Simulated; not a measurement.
# LaBi2O4I, a composed functional: a self-consistent calculation at fixed positions

Program: an electronic-structure code (development build), plane waves with its own PAW datasets. The cell is strained, with displaced atoms. It was generated, and needn't be a real material.

## Input

Lengths are in Å, energies in eV and positions fractional. Keys for the starting density, mixing and convergence are left out.

```yaml
crystal:
  lattice:
    - [4.025604, -0.038776, 0.039258]
    - [-0.038776, 4.049524, -0.039657]
    - [0.094745, -0.095708, 9.736137]
  atoms:
    - { symbol: La, position: [0.975973, 0.998863, 0.007898] }
    - { symbol: Bi, position: [0.501954, 0.49758, 0.725698] }
    - { symbol: Bi, position: [0.504225, 0.518796, 0.257085] }
    - { symbol: O, position: [0.491621, 0.988322, 0.840749] }
    - { symbol: O, position: [0.992057, 0.488962, 0.850908] }
    - { symbol: O, position: [0.497557, 0.973758, 0.154563] }
    - { symbol: O, position: [0.998162, 0.504222, 0.160391] }
    - { symbol: I, position: [0.005418, 0.013882, 0.503662] }
kpoints:
  mp_grid: { grid: [5, 5, 2], shift: [0.0, 0.5, 0.0] }
magnetization:
  spin_polarized: false
scf:
  occupations: { method: gaussian, width: 0.1888 }
  lower_state_search: "off"
hamiltonian:
  pseudopotentials: { kind: paw }
  xc: { exchange: { rpbe: 0.44, pbe: 0.56 }, correlation: pbe }
basis:
  ecutwfc: 420
```

## Result

- Free energy: -40855.6038 eV per cell, -5106.9505 eV per atom (its zero depends on the PAW datasets)
- Energy extrapolated to zero smearing: -40855.6038 eV per cell
- Valence electrons: 82
- k-points at the start of the run: 26
- Spin: not polarised

Electrons near each atom are the smooth valence density's integral over a sphere (radii in Å: La 1.40, Bi 1.40, O 0.95, I 1.40). The spheres may overlap, only waves up to 11 Å⁻¹ are summed, and the values aren't ionic charges.

| Atom | Electrons |
|---|---|
| La 1 | 8.23 |
| Bi 2 | 12.59 |
| Bi 3 | 12.75 |
| O 4 | 5.62 |
| O 5 | 5.62 |
| O 6 | 5.71 |
| O 7 | 5.70 |
| I 8 | 15.12 |

Long-wave Fourier components of the smooth valence density, as the integral over the cell of the density times exp(-iG·r), in electrons:

| h k l | d, Å | Re | Im |
|---|---|---|---|
| 0 0 1 | 9.733 | 4.09 | -0.35 |
| 0 0 2 | 4.867 | -9.38 | -3.46 |
| 0 1 0 | 4.048 | -1.43 | 0.98 |
| 1 0 0 | 4.024 | -1.45 | 0.83 |
| 0 1 -1 | 3.764 | -6.56 | 1.23 |
| 1 0 1 | 3.745 | -4.15 | 1.02 |
| 0 1 1 | 3.713 | -2.47 | 2.00 |
| 1 0 -1 | 3.694 | -4.52 | 1.39 |
| 0 0 3 | 3.244 | -19.9 | 1.47 |
| 0 1 -2 | 3.142 | 29.9 | -2.58 |
| 1 0 2 | 3.131 | 31.0 | 1.19 |
| 0 1 2 | 3.083 | 30.6 | -1.52 |
| 1 0 -2 | 3.073 | 30.3 | -1.12 |
| 1 -1 0 | 2.881 | 10.8 | 2.21 |

This state isn't known to be the ground state.
